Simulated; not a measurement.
# Co2Au4, revPBE +U: a self-consistent calculation at fixed positions

Program: an electronic-structure code (development build), plane waves with its own PAW datasets. The cell is a known structure type with other elements put in, at an estimated volume. It was generated, and needn't be a real material.

## Input

Lengths are in Å, energies in eV and positions fractional. Keys for the starting density, mixing and convergence are left out.

```yaml
crystal:
  lattice:
    - [0.0, 4.569665, 4.569665]
    - [4.569665, 0.0, 4.569665]
    - [4.569665, 4.569665, 0.0]
  atoms:
    - { symbol: Co, position: [0.0, 0.0, 0.0] }
    - { symbol: Co, position: [0.25, 0.25, 0.25] }
    - { symbol: Au, position: [0.625, 0.625, 0.625] }
    - { symbol: Au, position: [0.125, 0.625, 0.625] }
    - { symbol: Au, position: [0.625, 0.625, 0.125] }
    - { symbol: Au, position: [0.625, 0.125, 0.625] }
kpoints:
  mp_grid: { grid: [4, 4, 4], shift: [0.0, 0.0, 0.0] }
magnetization:
  spin_polarized: false
scf:
  occupations: { method: fermi_dirac, width: 0.1033 }
  lower_state_search: "off"
hamiltonian:
  pseudopotentials: { kind: paw }
  xc: revpbe
  hubbard:
    projectors: all-electron-ortho-atomic
    sites: [{ species: Co, l: d, u: 7.27, j: 0.61 }]
basis:
  ecutwfc: 420
```

## Result

- Free energy: -62875.6789 eV per cell, -10479.2798 eV per atom (its zero depends on the PAW datasets)
- Energy extrapolated to zero smearing: -62875.3316 eV per cell
- Valence electrons: 110
- k-points at the start of the run: 8
- Spin: not polarised

Electrons near each atom are the smooth valence density's integral over a sphere (radii in Å: Co 1.39, Au 1.40). The spheres may overlap, only waves up to 11 Å⁻¹ are summed, and the values aren't ionic charges.

| Atom | Electrons |
|---|---|
| Co 1 | 15.78 |
| Co 2 | 15.78 |
| Au 3 | 17.53 |
| Au 4 | 17.53 |
| Au 5 | 17.53 |
| Au 6 | 17.53 |

Eigenvalues of the Hubbard occupation matrices (for one spin):

- Co 1 3d: 0.82 0.82 0.82 0.82 0.82
- Co 2 3d: 0.82 0.82 0.82 0.82 0.82

Long-wave Fourier components of the smooth valence density, as its integral over the cell times exp(-iG·r), in electrons:

| h k l | d, Å | Re | Im |
|---|---|---|---|
| 0 0 1 | 5.277 | -7.52 | 7.52 |
| 0 1 0 | 5.277 | -7.52 | 7.52 |
| 1 0 0 | 5.277 | -7.52 | 7.52 |
| 1 1 1 | 5.277 | -7.52 | -7.52 |
| 0 1 -1 | 3.231 | 26.1 | 0.00 |
| 1 0 -1 | 3.231 | 26.1 | 0.00 |
| 1 1 2 | 3.231 | 26.1 | 0.00 |
| 1 2 1 | 3.231 | 26.1 | 0.00 |
| 1 -1 0 | 3.231 | 26.1 | 0.00 |
| 2 1 1 | 3.231 | 26.1 | 0.00 |
| 0 1 2 | 2.756 | 27.4 | 27.4 |
| 0 2 1 | 2.756 | 27.4 | 27.4 |
| 1 0 2 | 2.756 | 27.4 | 27.4 |
| 1 1 -1 | 2.756 | 27.4 | -27.4 |

A later search on this cell and these settings reached a state 824 meV per atom lower, so the state above isn't the ground state.
